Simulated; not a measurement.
# Tm2Ir4, PBE: a self-consistent calculation at fixed positions

Program: an electronic-structure code (development build), plane waves with its own PAW datasets. The cell is a known structure type with other elements put in, at an estimated volume. It was generated, and needn't be a real material.

## Input

Lengths are in Å, energies in eV and positions fractional. Keys for the starting density, mixing and convergence are left out.

```yaml
crystal:
  lattice:
    - [0.0, 3.81177915, 3.81177915]
    - [3.81177915, 0.0, 3.81177915]
    - [3.81177915, 3.81177915, 0.0]
  atoms:
    - { symbol: Tm, position: [0.0, 0.0, 0.0], spin: 2.0 }
    - { symbol: Tm, position: [0.25, 0.25, 0.25], spin: 2.0 }
    - { symbol: Ir, position: [0.625, 0.625, 0.625], spin: 1.0 }
    - { symbol: Ir, position: [0.125, 0.625, 0.625], spin: 1.0 }
    - { symbol: Ir, position: [0.625, 0.625, 0.125], spin: 1.0 }
    - { symbol: Ir, position: [0.625, 0.125, 0.625], spin: 1.0 }
kpoints:
  mp_grid: { grid: [4, 4, 4], shift: [0.0, 0.0, 0.0] }
magnetization:
  spin_polarized: true
scf:
  occupations: { method: tetrahedron }
hamiltonian:
  pseudopotentials: { kind: paw }
  xc: pbe
basis:
  ecutwfc: 420
```

## Result

- Free energy: -73568.2389 eV per cell, -12261.3731 eV per atom (its zero depends on the PAW datasets)
- Valence electrons: 114
- k-points at the start of the run: 36 (the crystal's symmetry wasn't imposed)
- Spin: collinear
- Total spin moment of the cell: about 3.4 μB

Electrons near each atom are the smooth valence density's integral over a sphere (radii in Å: Tm 1.40, Ir 1.40). The spheres may overlap, only waves up to 11 Å⁻¹ are summed, and the values aren't ionic charges. The spin moments are the program's own, from other spheres that don't overlap.

| Atom | Electrons | Spin moment, μB |
|---|---|---|
| Tm 1 | 20.85 | 1.50 |
| Tm 2 | 20.85 | 1.50 |
| Ir 3 | 16.08 | 0.11 |
| Ir 4 | 16.08 | 0.11 |
| Ir 5 | 16.08 | 0.10 |
| Ir 6 | 16.08 | 0.11 |

Long-wave Fourier components of the smooth valence density, as its integral over the cell times exp(-iG·r), in electrons:

| h k l | d, Å | Re | Im |
|---|---|---|---|
| 0 0 1 | 4.402 | 0.23 | -0.23 |
| 0 1 0 | 4.402 | 0.23 | -0.23 |
| 1 0 0 | 4.402 | 0.23 | -0.23 |
| 1 1 1 | 4.402 | 0.23 | 0.23 |
| 0 1 -1 | 2.695 | 29.2 | 0.00 |
| 1 0 -1 | 2.695 | 29.2 | 0.00 |
| 1 1 2 | 2.695 | 29.2 | 0.00 |
| 1 2 1 | 2.695 | 29.2 | 0.00 |
| 1 -1 0 | 2.695 | 29.2 | 0.00 |
| 2 1 1 | 2.695 | 29.2 | 0.00 |
| 0 1 2 | 2.299 | 23.3 | 23.3 |
| 0 2 1 | 2.299 | 23.3 | 23.3 |
| 1 0 2 | 2.299 | 23.3 | 23.2 |
| 1 2 2 | 2.299 | 23.3 | -23.3 |

A later search on this cell and these settings reached a state 2.0 meV per atom lower, so the state above isn't the ground state. An open f shell has many self-consistent states, and a run often ends in a higher one.
